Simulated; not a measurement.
# B2, r2SCAN: a self-consistent calculation at fixed positions

Program: an electronic-structure code (development build), plane waves with its own PAW datasets. The cell is a known structure type with other elements put in, then strained and with its atoms displaced. It was generated, and needn't be a real material.

## Input

Lengths are in Å, energies in eV and positions fractional. Keys for the starting density, mixing and convergence are left out.

```yaml
crystal:
  lattice:
    - [1.154829, 2.014381, 0.029907]
    - [-1.244885, 2.066375, 0.037716]
    - [-0.01267, 0.063344, 3.939619]
  atoms:
    - { symbol: B, position: [0.364004, 0.285236, 0.233261] }
    - { symbol: B, position: [0.67779, 0.733079, 0.750199] }
kpoints:
  mp_grid: { grid: [9, 8, 5], shift: [0.0, 0.0, 0.0] }
magnetization:
  spin_polarized: false
scf:
  occupations: { method: gaussian, width: 0.0635 }
  lower_state_search: "off"
hamiltonian:
  pseudopotentials: { kind: paw }
  xc: r2scan
basis:
  ecutwfc: 500
```

## Result

- Free energy: -308.2825 eV per cell, -154.1412 eV per atom (its zero depends on the PAW datasets)
- Energy extrapolated to zero smearing: -308.2816 eV per cell
- Valence electrons: 6
- k-points at the start of the run: 181
- Spin: not polarised

Electrons near each atom are the smooth valence density's integral over a sphere (radii in Å: B 1.15). The spheres may overlap, only waves up to 11 Å⁻¹ are summed, and the values aren't ionic charges.

| Atom | Electrons |
|---|---|
| B 1 | 2.29 |
| B 2 | 2.29 |

Long-wave Fourier components of the smooth valence density, as its integral over the cell times exp(-iG·r), in electrons:

| h k l | d, Å | Re | Im |
|---|---|---|---|
| 0 0 1 | 3.938 | 0.19 | 0.01 |
| 0 1 0 | 2.107 | -0.12 | 0.01 |
| 1 1 0 | 2.038 | -0.57 | 0.11 |
| 1 0 0 | 2.029 | -0.43 | 0.06 |
| 0 0 2 | 1.969 | -0.64 | -0.07 |
| 0 1 1 | 1.875 | -0.51 | 0.00 |
| 0 1 -1 | 1.842 | 0.44 | -0.05 |
| 1 1 1 | 1.835 | 0.26 | -0.04 |
| 1 0 1 | 1.812 | -0.32 | 0.03 |
| 1 0 -1 | 1.795 | 0.27 | -0.05 |
| 1 1 -1 | 1.787 | -0.23 | 0.06 |
| 1 1 2 | 1.440 | -0.03 | 0.00 |
| 1 0 -2 | 1.405 | -0.02 | 0.00 |
| 1 1 -2 | 1.394 | -0.03 | 0.01 |

This state isn't known to be the ground state.
